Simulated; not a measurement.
# PrS2RbSe, a composed functional +U: a self-consistent calculation at fixed positions

Program: an electronic-structure code (development build), plane waves with its own PAW datasets. The cell is a crystal's, with a point defect. It was generated, and needn't be a real material.

## Input

Lengths are in Å, energies in eV and positions fractional. Keys for the starting density, mixing and convergence are left out.

```yaml
crystal:
  lattice:
    - [4.516058, 0.017499, -0.018063]
    - [-2.242875, 3.893595, 0.014449]
    - [-2.285638, 1.303344, 8.150713]
  atoms:
    - { symbol: Pr, position: [0.513789, 0.499484, 0.505318] }
    - { symbol: S, position: [0.222813, 0.751666, 0.695748] }
    - { symbol: S, position: [0.775336, 0.225809, 0.293869] }
    - { symbol: Rb, position: [0.999573, 0.003571, 0.998962] }
    - { symbol: Se, position: [0.4562, 0.158972, 0.806444] }
kpoints:
  mp_grid: { grid: [5, 5, 3], shift: [0.5, 0.5, 0.5] }
magnetization:
  spin_polarized: false
scf:
  occupations: { method: cold, width: 0.0612 }
hamiltonian:
  pseudopotentials: { kind: paw }
  xc: { exchange: r2scan, correlation: pbe }
  hubbard: { projectors: atomic, sites: [{ species: Pr, l: f, u_eff: 4.51 }] }
basis:
  ecutwfc: 500
```

## Result

- Free energy: -17517.7280 eV per cell, -3503.5456 eV per atom (its zero depends on the PAW datasets)
- Energy extrapolated to zero smearing: -17517.7280 eV per cell
- Valence electrons: 50
- k-points at the start of the run: 38
- Spin: not polarised

Electrons near each atom are the smooth valence density's integral over a sphere (radii in Å: Pr 1.40, S 1.32, Rb 1.40, Se 1.40). The spheres may overlap, only waves up to 11 Å⁻¹ are summed, and the values aren't ionic charges.

| Atom | Electrons |
|---|---|
| Pr 1 | 10.29 |
| S 2 | 5.77 |
| S 3 | 5.25 |
| Rb 4 | 7.58 |
| Se 5 | 15.73 |

Eigenvalues of the Hubbard occupation matrices (for one spin):

- Pr 1 4f: 0.00 0.01 0.01 0.02 0.02 0.04 1.00

Long-wave Fourier components of the smooth valence density, as its integral over the cell times exp(-iG·r), in electrons:

| h k l | d, Å | Re | Im |
|---|---|---|---|
| 0 0 1 | 8.140 | -1.43 | 14.3 |
| 0 0 2 | 4.070 | -2.86 | 7.53 |
| 1 0 0 | 3.869 | -12.8 | -2.60 |
| 1 -1 -1 | 3.852 | -14.0 | -0.38 |
| 0 1 0 | 3.852 | 5.50 | -10.9 |
| 1 0 -1 | 3.740 | -1.97 | 9.83 |
| 0 1 1 | 3.720 | 17.6 | 1.47 |
| 1 -1 0 | 3.702 | 1.81 | -11.8 |
| 1 -1 -2 | 3.296 | 12.1 | 9.86 |
| 1 0 1 | 3.291 | 15.5 | -12.1 |
| 0 1 -1 | 3.284 | 9.60 | -8.84 |
| 1 0 -2 | 3.066 | 7.09 | 9.00 |
| 0 1 2 | 3.053 | 3.27 | 11.9 |
| 1 -1 1 | 3.033 | 10.2 | -5.79 |

This state isn't known to be the ground state.
